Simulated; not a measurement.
# Na2Cs4Br12Y2, r2SCAN: a self-consistent calculation at fixed positions

Program: an electronic-structure code (development build), plane waves with its own PAW datasets. The cell is a crystal's, with a point defect. It was generated, and needn't be a real material.

## Input

Lengths are in Å, energies in eV and positions fractional. Keys for the starting density, mixing and convergence are left out.

```yaml
crystal:
  lattice:
    - [-5.811798, 0.110968, 5.716677]
    - [5.830516, -0.022751, 5.735395]
    - [-0.13372, 11.619691, 0.088217]
  atoms:
    - { symbol: Na, position: [0.02028, 0.997647, 0.518533] }
    - { symbol: Cs, position: [0.491837, 0.49846, 0.003358] }
    - { symbol: Br, position: [0.265306, 0.745828, 0.508513] }
    - { symbol: Br, position: [0.740573, 0.230553, 0.998823] }
    - { symbol: Br, position: [0.023358, 0.998855, 0.252254] }
    - { symbol: Br, position: [0.48568, 0.503728, 0.734217] }
    - { symbol: Br, position: [0.217002, 0.747563, 0.008489] }
    - { symbol: Br, position: [0.725355, 0.25905, 0.494623] }
    - { symbol: Br, position: [0.987249, 0.989432, 0.764664] }
    - { symbol: Br, position: [0.489045, 0.52451, 0.261406] }
    - { symbol: Br, position: [0.255619, 0.227047, 0.001312] }
    - { symbol: Br, position: [0.722181, 0.728502, 0.495332] }
    - { symbol: Br, position: [0.267979, 0.230303, 0.490789] }
    - { symbol: Br, position: [0.780143, 0.75734, 0.003803] }
    - { symbol: "Y", position: [0.006092, 0.990782, 4.2e-05] }
    - { symbol: "Y", position: [0.528215, 0.490578, 0.497867] }
    - { symbol: Cs, position: [0.95676, 0.468082, 0.253703] }
    - { symbol: Cs, position: [0.511018, 0.00733, 0.746025] }
    - { symbol: Na, position: [0.990898, 0.460469, 0.757525] }
    - { symbol: Cs, position: [0.511756, 0.017762, 0.253038] }
kpoints:
  mp_grid: { grid: [3, 3, 2], shift: [0.5, 0.0, 0.0] }
magnetization:
  spin_polarized: false
scf:
  occupations: { method: fermi_dirac, width: 0.038 }
  lower_state_search: "off"
hamiltonian:
  pseudopotentials: { kind: paw }
  xc: r2scan
total_charge: 1
basis:
  ecutwfc: 500
```

## Result

- Free energy: -66994.1503 eV per cell, -3349.7075 eV per atom (its zero depends on the PAW datasets)
- Energy extrapolated to zero smearing: -66994.1084 eV per cell
- Valence electrons: 159
- k-points at the start of the run: 10
- Spin: not polarised

Electrons near each atom are the smooth valence density's integral over a sphere (radii in Å: Na 1.40, Cs 1.40, Br 1.40, Y 1.40). The spheres may overlap, only waves up to 11 Å⁻¹ are summed, and the values aren't ionic charges.

| Atom | Electrons |
|---|---|
| Na 1 | 8.20 |
| Cs 2 | 6.81 |
| Br 3 | 6.02 |
| Br 4 | 6.12 |
| Br 5 | 6.05 |
| Br 6 | 6.11 |
| Br 7 | 6.15 |
| Br 8 | 6.20 |
| Br 9 | 6.12 |
| Br 10 | 6.13 |
| Br 11 | 6.15 |
| Br 12 | 6.19 |
| Br 13 | 6.07 |
| Br 14 | 6.15 |
| Y 15 | 8.79 |
| Y 16 | 8.92 |
| Cs 17 | 6.66 |
| Cs 18 | 6.65 |
| Na 19 | 8.00 |
| Cs 20 | 6.66 |

Long-wave Fourier components of the smooth valence density, as its integral over the cell times exp(-iG·r), in electrons:

| h k l | d, Å | Re | Im |
|---|---|---|---|
| 0 0 1 | 11.616 | -1.11 | 0.04 |
| 0 1 0 | 8.177 | 1.78 | -2.96 |
| 1 0 0 | 8.149 | -0.11 | 1.80 |
| 1 0 1 | 6.758 | 10.2 | 1.56 |
| 0 1 -1 | 6.703 | 5.79 | 0.69 |
| 0 1 1 | 6.670 | 6.41 | 0.96 |
| 1 0 -1 | 6.588 | 9.28 | -3.51 |
| 1 -1 0 | 5.820 | 26.5 | -5.81 |
| 0 0 2 | 5.808 | 26.8 | -0.13 |
| 1 1 0 | 5.726 | 27.9 | -3.42 |
| 1 -1 1 | 5.252 | -4.66 | 0.32 |
| 1 1 1 | 5.167 | -4.50 | 5.79 |
| 1 -1 -1 | 5.156 | 0.65 | 2.83 |
| 1 1 -1 | 5.105 | -0.27 | 7.61 |

This state isn't known to be the ground state.
